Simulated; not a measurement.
# Se6Ge2N2, r2SCAN: a self-consistent calculation at fixed positions

Program: an electronic-structure code (development build), plane waves with its own PAW datasets. The cell is a known structure type with other elements put in, at an estimated volume, with no exact symmetry. It was generated, and needn't be a real material.

## Input

Lengths are in Å, energies in eV and positions fractional. Keys for the starting density, mixing and convergence are left out.

```yaml
crystal:
  lattice:
    - [6.37858823, -0.0028398, 0.00401431]
    - [-0.0028398, 6.35993558, -0.00865595]
    - [0.00299614, -0.00646129, 4.74284791]
  atoms:
    - { symbol: Se, position: [0.190783, 0.696868, 0.066136] }
    - { symbol: Se, position: [0.697843, 0.793319, 0.934819] }
    - { symbol: Se, position: [0.793084, 0.291971, 0.068039] }
    - { symbol: Se, position: [0.27824, 0.189464, 0.939385] }
    - { symbol: Ge, position: [0.016232, 0.491207, 0.54488] }
    - { symbol: Ge, position: [0.486596, 0.009584, 0.465139] }
    - { symbol: Se, position: [0.982866, 0.999263, 0.508881] }
    - { symbol: Se, position: [0.48559, 0.491171, 0.473774] }
    - { symbol: "N", position: [0.985115, 0.98231, 0.994178] }
    - { symbol: "N", position: [0.496614, 0.502751, 0.995347] }
kpoints:
  mp_grid: { grid: [3, 3, 4], shift: [0.0, 0.5, 0.0] }
magnetization:
  spin_polarized: false
scf:
  occupations: { method: fermi_dirac }
  lower_state_search: "off"
hamiltonian:
  pseudopotentials: { kind: paw }
  xc: r2scan
basis:
  ecutwfc: 500
```

## Result

- Free energy: -42234.1798 eV per cell, -4223.4180 eV per atom (its zero depends on the PAW datasets)
- Energy extrapolated to zero smearing: -42234.0572 eV per cell
- Valence electrons: 134
- k-points at the start of the run: 19
- Spin: not polarised

Electrons near each atom are the smooth valence density's integral over a sphere (radii in Å: Se 1.40, Ge 1.40, N 1.02). The spheres may overlap, only waves up to 11 Å⁻¹ are summed, and the values aren't ionic charges.

| Atom | Electrons |
|---|---|
| Se 1 | 14.79 |
| Se 2 | 14.80 |
| Se 3 | 14.76 |
| Se 4 | 14.79 |
| Ge 5 | 12.34 |
| Ge 6 | 12.32 |
| Se 7 | 14.80 |
| Se 8 | 14.79 |
| N 9 | 4.57 |
| N 10 | 4.51 |

Long-wave Fourier components of the smooth valence density, as its integral over the cell times exp(-iG·r), in electrons:

| h k l | d, Å | Re | Im |
|---|---|---|---|
| 1 0 0 | 6.379 | 1.84 | -1.83 |
| 0 1 0 | 6.360 | 0.73 | -1.40 |
| 0 0 1 | 4.743 | 8.42 | -1.11 |
| 1 -1 0 | 4.506 | 7.53 | 2.10 |
| 1 1 0 | 4.502 | 6.63 | 2.95 |
| 1 0 1 | 3.808 | 1.45 | 4.19 |
| 0 1 -1 | 3.807 | 1.11 | -0.95 |
| 1 0 -1 | 3.804 | 1.46 | -0.77 |
| 0 1 1 | 3.797 | -0.50 | 5.72 |
| 1 -1 1 | 3.271 | -1.04 | 13.5 |
| 1 1 -1 | 3.267 | -1.98 | 14.2 |
| 1 1 1 | 3.263 | 1.39 | -21.5 |
| 1 -1 -1 | 3.262 | 1.39 | -16.7 |
| 2 0 0 | 3.189 | 10.8 | 0.09 |

This state isn't known to be the ground state.
